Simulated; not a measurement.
# EuKSe2, r2SCANh: a self-consistent calculation at fixed positions

Program: an electronic-structure code (development build), plane waves with its own PAW datasets. The cell is a known structure type with other elements put in, then strained and with its atoms displaced. It was generated, and needn't be a real material.

## Input

Lengths are in Å, energies in eV and positions fractional. Keys for the starting density, mixing and convergence are left out.

```yaml
crystal:
  lattice:
    - [4.130526, -0.034714, 0.038643]
    - [-2.095326, 3.721552, -0.079255]
    - [-2.006696, 1.129256, 7.362039]
  atoms:
    - { symbol: Eu, position: [0.47661, 0.48979, 0.459836], spin: 7.0 }
    - { symbol: K, position: [0.021, 0.003164, 0.033465] }
    - { symbol: Se, position: [0.231375, 0.867998, 0.686839] }
    - { symbol: Se, position: [0.700174, 0.2467, 0.292861] }
kpoints:
  mp_grid: { grid: [3, 3, 1], shift: [0, 0, 0] }
magnetization:
  spin_polarized: true
scf:
  occupations: { method: fermi_dirac }
hamiltonian:
  pseudopotentials: { kind: paw }
  xc: r2scanh
basis:
  ecutwfc: 500
```

## Result

The hybrid ran on the mesh above. Its free energy and density were then corrected to a 5×5×3 mesh, by adding the change that an r2SCAN run showed between the two meshes.

- Free energy: -21282.7714 eV per cell, -5320.6929 eV per atom (its zero depends on the PAW datasets)
- Valence electrons: 58
- k-points at the start of the run: 5
- Spin: collinear
- Total spin moment of the cell: about 6.0 μB

Electrons near each atom are the smooth valence density's integral over a sphere (radii in Å: Eu 1.40, K 1.40, Se 1.40). The spheres may overlap, only waves up to 11 Å⁻¹ are summed, and the values aren't ionic charges. The spin moments are the program's own, from other spheres that don't overlap.

| Atom | Electrons | Spin moment, μB |
|---|---|---|
| Eu 1 | 14.87 | 6.16 |
| K 2 | 7.88 | -0.01 |
| Se 3 | 15.11 | -0.16 |
| Se 4 | 15.41 | -0.07 |

Long-wave Fourier components of the smooth valence density, as its integral over the cell times exp(-iG·r), in electrons:

| h k l | d, Å | Re | Im |
|---|---|---|---|
| 0 0 1 | 7.397 | -16.7 | -5.94 |
| 0 0 2 | 3.699 | -4.10 | 0.56 |
| 0 1 0 | 3.671 | 3.33 | -4.15 |
| 1 -1 -1 | 3.566 | -3.93 | 3.02 |
| 1 0 0 | 3.537 | -7.42 | -2.80 |
| 1 -1 0 | 3.485 | -2.88 | -12.3 |
| 0 1 1 | 3.478 | -7.11 | 9.09 |
| 1 0 -1 | 3.409 | -5.14 | -3.93 |
| 0 1 -1 | 3.127 | 30.4 | -7.87 |
| 1 0 1 | 3.010 | 34.2 | 7.98 |
| 1 -1 -2 | 2.995 | 31.8 | 6.44 |
| 1 -1 1 | 2.856 | 5.65 | 2.82 |
| 0 1 2 | 2.799 | 2.44 | -8.24 |
| 1 0 -2 | 2.788 | 10.5 | 5.73 |

This state isn't known to be the ground state.
